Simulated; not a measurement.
# Ni4Sb8, a composed functional +U: a self-consistent calculation at fixed positions

Program: an electronic-structure code (development build), plane waves with its own PAW datasets. The cell is a known structure type with other elements put in, then strained and with its atoms displaced. It was generated, and needn't be a real material.

## Input

Lengths are in Å, energies in eV and positions fractional. Keys for the starting density, mixing and convergence are left out.

```yaml
crystal:
  lattice:
    - [6.326, 0.189596, 0.080479]
    - [0.189596, 6.026812, 0.001105]
    - [0.080479, 0.001105, 6.339967]
  atoms:
    - { symbol: Ni, position: [0.993391, 0.00762, 0.999713] }
    - { symbol: Ni, position: [0.503124, 0.992776, 0.504843] }
    - { symbol: Ni, position: [0.498641, 0.496478, 0.015747] }
    - { symbol: Ni, position: [0.001469, 0.497216, 0.499889] }
    - { symbol: Sb, position: [0.370402, 0.375033, 0.381607] }
    - { symbol: Sb, position: [0.119348, 0.619632, 0.889564] }
    - { symbol: Sb, position: [0.874813, 0.114078, 0.62394] }
    - { symbol: Sb, position: [0.631866, 0.865631, 0.13545] }
    - { symbol: Sb, position: [0.633801, 0.649289, 0.632499] }
    - { symbol: Sb, position: [0.878294, 0.381334, 0.12648] }
    - { symbol: Sb, position: [0.11685, 0.877384, 0.389791] }
    - { symbol: Sb, position: [0.367569, 0.136583, 0.878833] }
kpoints:
  mp_grid: { grid: [3, 3, 3], shift: [0.5, 0.0, 0.5] }
magnetization:
  spin_polarized: false
scf:
  occupations: { method: fermi_dirac }
  lower_state_search: "off"
hamiltonian:
  pseudopotentials: { kind: paw }
  xc:
    exchange: { pbe: { weight: 1.0, kappa: 1.031, mu: 0.2093 } }
    correlation: { pbe: { weight: 1.0, beta: 0.0494 } }
  hubbard:
    projectors: all-electron-ortho-atomic
    sites: [{ species: Ni, l: d, u: 4.14, j: 0.95 }]
basis:
  ecutwfc: 420
```

## Result

- Free energy: -75257.6981 eV per cell, -6271.4748 eV per atom (its zero depends on the PAW datasets)
- Energy extrapolated to zero smearing: -75257.6235 eV per cell
- Valence electrons: 192
- k-points at the start of the run: 14
- Spin: not polarised

Electrons near each atom are the smooth valence density's integral over a sphere (radii in Å: Ni 1.38, Sb 1.40). The spheres may overlap, only waves up to 11 Å⁻¹ are summed, and the values aren't ionic charges.

| Atom | Electrons |
|---|---|
| Ni 1 | 17.94 |
| Ni 2 | 18.04 |
| Ni 3 | 17.91 |
| Ni 4 | 17.93 |
| Sb 5 | 13.19 |
| Sb 6 | 13.23 |
| Sb 7 | 13.28 |
| Sb 8 | 13.17 |
| Sb 9 | 13.20 |
| Sb 10 | 13.28 |
| Sb 11 | 13.25 |
| Sb 12 | 13.16 |

Eigenvalues of the Hubbard occupation matrices (for one spin):

- Ni 1 3d: 0.81 0.81 0.95 0.96 0.96
- Ni 2 3d: 0.82 0.82 0.95 0.95 0.96
- Ni 3 3d: 0.81 0.82 0.95 0.96 0.96
- Ni 4 3d: 0.81 0.81 0.95 0.96 0.96

Long-wave Fourier components of the smooth valence density, as its integral over the cell times exp(-iG·r), in electrons:

| h k l | d, Å | Re | Im |
|---|---|---|---|
| 0 0 1 | 6.338 | -0.57 | -1.26 |
| 1 0 0 | 6.315 | 2.57 | 1.56 |
| 0 1 0 | 6.018 | 0.29 | 1.01 |
| 1 0 1 | 4.532 | 0.49 | 0.85 |
| 1 1 0 | 4.497 | -4.18 | 1.41 |
| 1 0 -1 | 4.418 | -0.03 | -1.12 |
| 0 1 -1 | 4.366 | -3.59 | -6.07 |
| 0 1 1 | 4.363 | -3.81 | 0.82 |
| 1 -1 0 | 4.229 | 3.82 | 3.80 |
| 1 1 1 | 3.698 | 30.7 | -1.92 |
| 1 1 -1 | 3.638 | 30.7 | 2.04 |
| 1 -1 1 | 3.547 | 30.5 | -1.72 |
| 1 -1 -1 | 3.490 | 30.0 | -0.88 |
| 0 0 2 | 3.169 | 58.4 | -3.79 |

This state isn't known to be the ground state.
